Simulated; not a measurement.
# Tm4InGe4Ni2, a composed functional: a self-consistent calculation at fixed positions

Program: an electronic-structure code (development build), plane waves with its own PAW datasets. The cell matches entry 4332550 of the Crystallography Open Database, at 1.022 times its volume per atom.

## Input

Lengths are in Å, energies in eV and positions fractional. Keys for the starting density, mixing and convergence are left out.

```yaml
crystal:
  lattice:
    - [0.0, 4.204367, 0.0]
    - [7.680697, -2.102184, 0.0]
    - [2.223711, 0.0, -6.632511]
  atoms:
    - { symbol: Tm, position: [0.4094, 0.8188, 0.38885] }
    - { symbol: Tm, position: [0.5906, 0.1812, 0.61115] }
    - { symbol: Tm, position: [0.3447, 0.6894, 0.93666] }
    - { symbol: Tm, position: [0.6553, 0.3106, 0.06334] }
    - { symbol: In, position: [0.0, 0.0, 0.0] }
    - { symbol: Ge, position: [0.20088, 0.40176, 0.7371] }
    - { symbol: Ge, position: [0.79912, 0.59824, 0.2629] }
    - { symbol: Ge, position: [0.06519, 0.13038, 0.33771] }
    - { symbol: Ge, position: [0.93481, 0.86962, 0.66229] }
    - { symbol: Ni, position: [0.21809, 0.43618, 0.3616] }
    - { symbol: Ni, position: [0.78191, 0.56382, 0.6384] }
kpoints:
  mp_grid: { grid: [5, 3, 3], shift: [0.0, 0.5, 0.0] }
magnetization:
  spin_polarized: false
scf:
  occupations: { method: fermi_dirac }
  lower_state_search: "off"
hamiltonian:
  pseudopotentials: { kind: paw }
  xc:
    exchange: { pbe: { weight: 1.0, kappa: 1.144, mu: 0.1202 } }
    correlation: { pbe: { weight: 1.0, beta: 0.0695 } }
basis:
  ecutwfc: 420
```

## Result

- Free energy: -85217.1235 eV per cell, -7747.0112 eV per atom (its zero depends on the PAW datasets)
- Energy extrapolated to zero smearing: -85216.3443 eV per cell
- Valence electrons: 197
- k-points at the start of the run: 23
- Spin: not polarised

Electrons near each atom are the smooth valence density's integral over a sphere (radii in Å: Tm 1.40, In 1.40, Ge 1.40, Ni 1.38). The spheres may overlap, only waves up to 11 Å⁻¹ are summed, and the values aren't ionic charges.

| Atom | Electrons |
|---|---|
| Tm 1 | 20.92 |
| Tm 2 | 20.92 |
| Tm 3 | 20.92 |
| Tm 4 | 20.92 |
| In 5 | 11.51 |
| Ge 6 | 13.13 |
| Ge 7 | 13.13 |
| Ge 8 | 13.19 |
| Ge 9 | 13.19 |
| Ni 10 | 17.76 |
| Ni 11 | 17.76 |

Long-wave Fourier components of the smooth valence density, as its integral over the cell times exp(-iG·r), in electrons:

| h k l | d, Å | Re | Im |
|---|---|---|---|
| 0 1 0 | 7.282 | -21.2 | 0.00 |
| 0 0 1 | 6.633 | -19.4 | 0.00 |
| 0 1 1 | 5.931 | -5.55 | 0.00 |
| 0 1 -1 | 4.274 | -1.17 | 0.00 |
| 1 -1 0 | 4.039 | -8.30 | 0.00 |
| 1 0 0 | 4.039 | -8.30 | 0.00 |
| 0 2 1 | 3.731 | -6.05 | 0.00 |
| 0 2 0 | 3.641 | -12.9 | 0.00 |
| 1 0 1 | 3.594 | -11.3 | 0.00 |
| 1 -1 -1 | 3.594 | -11.3 | 0.00 |
| 0 1 2 | 3.462 | -13.1 | 0.00 |
| 1 -1 1 | 3.322 | 8.24 | 0.00 |
| 1 0 -1 | 3.322 | 8.24 | 0.00 |
| 0 0 2 | 3.316 | 2.95 | 0.00 |

This state isn't known to be the ground state.
